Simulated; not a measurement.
# SrGa4Ge, r2SCANh: a self-consistent calculation at fixed positions

Program: an electronic-structure code (development build), plane waves with its own PAW datasets. The cell is a crystal's, with a point defect. It was generated, and needn't be a real material.

## Input

Lengths are in Å, energies in eV and positions fractional. Keys for the starting density, mixing and convergence are left out.

```yaml
crystal:
  lattice:
    - [-0.116325, 4.872824, -0.025672]
    - [4.6973, -0.116325, -0.208456]
    - [2.541953, 2.409218, -5.537586]
  atoms:
    - { symbol: Sr, position: [0.977689, 0.006594, 0.011142] }
    - { symbol: Ga, position: [0.749712, 0.227875, 0.510991] }
    - { symbol: Ga, position: [0.238723, 0.760553, 0.502517] }
    - { symbol: Ga, position: [0.378843, 0.377329, 0.239409] }
    - { symbol: Ga, position: [0.605623, 0.613019, 0.769394] }
    - { symbol: Ge, position: [0.418508, 0.023602, 0.149838] }
kpoints:
  mp_grid: { grid: [3, 3, 2], shift: [0, 0, 0] }
magnetization:
  spin_polarized: false
scf:
  occupations: { method: fermi_dirac }
hamiltonian:
  pseudopotentials: { kind: paw }
  xc: r2scanh
basis:
  ecutwfc: 500
```

## Result

The hybrid ran on the mesh above. Its free energy and density were then corrected to a 4×4×4 mesh, by adding the change that an r2SCAN run showed between the two meshes.

- Free energy: -23011.8007 eV per cell, -3835.3001 eV per atom (its zero depends on the PAW datasets)
- Valence electrons: 76
- k-points at the start of the run: 10
- Spin: not polarised

Electrons near each atom are the smooth valence density's integral over a sphere (radii in Å: Sr 1.40, Ga 1.40, Ge 1.40). The spheres may overlap, only waves up to 11 Å⁻¹ are summed, and the values aren't ionic charges.

| Atom | Electrons |
|---|---|
| Sr 1 | 8.24 |
| Ga 2 | 11.87 |
| Ga 3 | 12.56 |
| Ga 4 | 12.58 |
| Ga 5 | 12.02 |
| Ge 6 | 14.26 |

Long-wave Fourier components of the smooth valence density, as its integral over the cell times exp(-iG·r), in electrons:

| h k l | d, Å | Re | Im |
|---|---|---|---|
| 0 0 1 | 5.404 | -5.91 | -9.57 |
| 1 0 1 | 4.463 | -20.9 | 5.01 |
| 0 1 1 | 4.443 | -5.59 | -11.1 |
| 1 0 0 | 4.415 | -19.2 | -5.55 |
| 0 1 0 | 4.158 | 4.17 | -2.31 |
| 1 -1 0 | 3.460 | -2.91 | -5.12 |
| 1 1 1 | 3.293 | -3.59 | 6.15 |
| 1 -1 -1 | 2.992 | 25.0 | -7.71 |
| 0 1 2 | 2.989 | 12.0 | -9.89 |
| 1 0 2 | 2.916 | 15.2 | 9.29 |
| 1 1 2 | 2.909 | 23.1 | 9.18 |
| 1 0 -1 | 2.876 | 13.3 | -7.77 |
| 1 -1 1 | 2.841 | 13.6 | 2.38 |
| 0 1 -1 | 2.736 | 18.9 | 7.18 |

This state isn't known to be the ground state.
